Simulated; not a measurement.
# PrRuN2, a composed functional: a self-consistent calculation at fixed positions

Program: an electronic-structure code (development build), plane waves with its own PAW datasets. The cell is a known structure type with other elements put in, at an estimated volume. It was generated, and needn't be a real material.

## Input

Lengths are in Å, energies in eV and positions fractional. Keys for the starting density, mixing and convergence are left out.

```yaml
crystal:
  lattice:
    - [1.552257, -3.858432, 0.0]
    - [0.0, 2.241453, -3.503268]
    - [4.019321, 3.858432, 0.0]
  atoms:
    - { symbol: Pr, position: [0.0, 0.0, 0.0] }
    - { symbol: Ru, position: [0.5, 0.5, 0.5] }
    - { symbol: "N", position: [0.37, 0.63, 0.11] }
    - { symbol: "N", position: [0.63, 0.37, 0.89] }
kpoints:
  mp_grid: { grid: [3, 3, 2], shift: [0, 0, 0] }
magnetization:
  spin_polarized: false
scf:
  occupations: { method: fermi_dirac }
hamiltonian:
  pseudopotentials: { kind: paw }
  xc: { exchange: pbe, correlation: pbe, exx: { coeff: 0.115 } }
basis:
  ecutwfc: 420
```

## Result

The hybrid ran on the mesh above. Its free energy and density were then corrected to a 5×5×4 mesh, by adding the change that a PBE run showed between the two meshes.

- Free energy: -13580.3412 eV per cell, -3395.0853 eV per atom (its zero depends on the PAW datasets)
- Valence electrons: 39
- Spin: not polarised

Electrons near each atom are the smooth valence density's integral over a sphere (radii in Å: Pr 1.40, Ru 1.40, N 1.02). The spheres may overlap, only waves up to 11 Å⁻¹ are summed, and the values aren't ionic charges.

| Atom | Electrons |
|---|---|
| Pr 1 | 10.35 |
| Ru 2 | 15.08 |
| N 3 | 4.77 |
| N 4 | 4.77 |

Long-wave Fourier components of the smooth valence density, as its integral over the cell times exp(-iG·r), in electrons:

| h k l | d, Å | Re | Im |
|---|---|---|---|
| 0 0 1 | 5.028 | 2.80 | 0.00 |
| 1 0 0 | 3.503 | -9.30 | 0.00 |
| 1 -1 -1 | 3.503 | -9.30 | 0.00 |
| 0 1 0 | 3.503 | -9.29 | 0.00 |
| 1 -1 0 | 3.250 | 15.8 | 0.00 |
| 1 0 -1 | 3.250 | 15.8 | 0.00 |
| 0 1 1 | 3.250 | 15.8 | 0.00 |
| 1 0 1 | 2.604 | 6.87 | 0.00 |
| 1 -1 -2 | 2.604 | 6.86 | 0.00 |
| 0 1 -1 | 2.604 | 6.88 | 0.00 |
| 0 0 2 | 2.514 | 13.4 | 0.00 |
| 0 1 2 | 2.313 | -0.69 | 0.00 |
| 1 0 -2 | 2.313 | -0.67 | 0.00 |
| 1 -1 1 | 2.313 | -0.67 | 0.00 |

A later search on this cell and these settings reached a lower state, so the state above isn't the ground state.
